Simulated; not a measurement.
# ReS, r2SCAN with spin-orbit coupling: a self-consistent calculation at fixed positions

Program: an electronic-structure code (development build), plane waves with its own PAW datasets. The cell is a known structure type with other elements put in, at an estimated volume. It was generated, and needn't be a real material.

## Input

Lengths are in Å, energies in eV and positions fractional. Keys for the starting density, mixing and convergence are left out.

```yaml
crystal:
  lattice:
    - [3.229076, 0.0, 0.0]
    - [0.0, 3.229076, 0.0]
    - [0.0, 0.0, 3.229076]
  atoms:
    - { symbol: Re, position: [0.5, 0.5, 0.5], spin: 2, spin_axis: [0.0, 0.0, 1.0] }
    - { symbol: S, position: [0.0, 0.0, 0.0] }
kpoints:
  mp_grid: { grid: [6, 6, 6], shift: [0.5, 0.5, 0.5] }
magnetization:
  noncollinear: true
  spin_orbit: true
scf:
  occupations: { method: gaussian, width: 0.015 }
hamiltonian:
  pseudopotentials: { kind: paw_fr }
  xc: r2scan
basis:
  ecutwfc: 500
```

## Result

- Free energy: -11759.7760 eV per cell, -5879.8880 eV per atom (its zero depends on the PAW datasets)
- Energy extrapolated to zero smearing: -11759.7758 eV per cell
- Valence electrons: 21
- k-points at the start of the run: 18
- Spin: spinor wavefunctions
- Total spin moment of the cell: about (0.0, 0.0, 0.8) μB

Electrons near each atom are the smooth valence density's integral over a sphere (radii in Å: Re 1.40, S 1.32). The spheres may overlap, only waves up to 11 Å⁻¹ are summed, and the values aren't ionic charges. The spin moments are the program's own, under a smooth weight round each atom that overlaps its neighbours', so an atom can show some of a neighbour's spin and they needn't add up to the total.

| Atom | Electrons | Spin moment (x, y, z), μB |
|---|---|---|
| Re 1 | 13.23 | 0.00, 0.00, 0.61 |
| S 2 | 5.29 | 0.00, 0.00, 0.01 |

Long-wave Fourier components of the smooth valence density, as its integral over the cell times exp(-iG·r), in electrons:

| h k l | d, Å | Re | Im |
|---|---|---|---|
| 0 0 1 | 3.229 | -5.93 | 0.00 |
| 0 1 0 | 3.229 | -5.93 | 0.00 |
| 1 0 0 | 3.229 | -5.93 | 0.00 |
| 0 1 1 | 2.283 | 7.03 | 0.00 |
| 0 1 -1 | 2.283 | 7.03 | 0.00 |
| 1 0 1 | 2.283 | 7.03 | 0.00 |
| 1 0 -1 | 2.283 | 7.03 | 0.00 |
| 1 1 0 | 2.283 | 7.03 | 0.00 |
| 1 -1 0 | 2.283 | 7.03 | 0.00 |
| 1 1 1 | 1.864 | -3.45 | 0.00 |
| 1 1 -1 | 1.864 | -3.45 | 0.00 |
| 1 -1 1 | 1.864 | -3.45 | 0.00 |
| 1 -1 -1 | 1.864 | -3.45 | 0.00 |
| 0 0 2 | 1.615 | 2.94 | 0.00 |

This state isn't known to be the ground state.
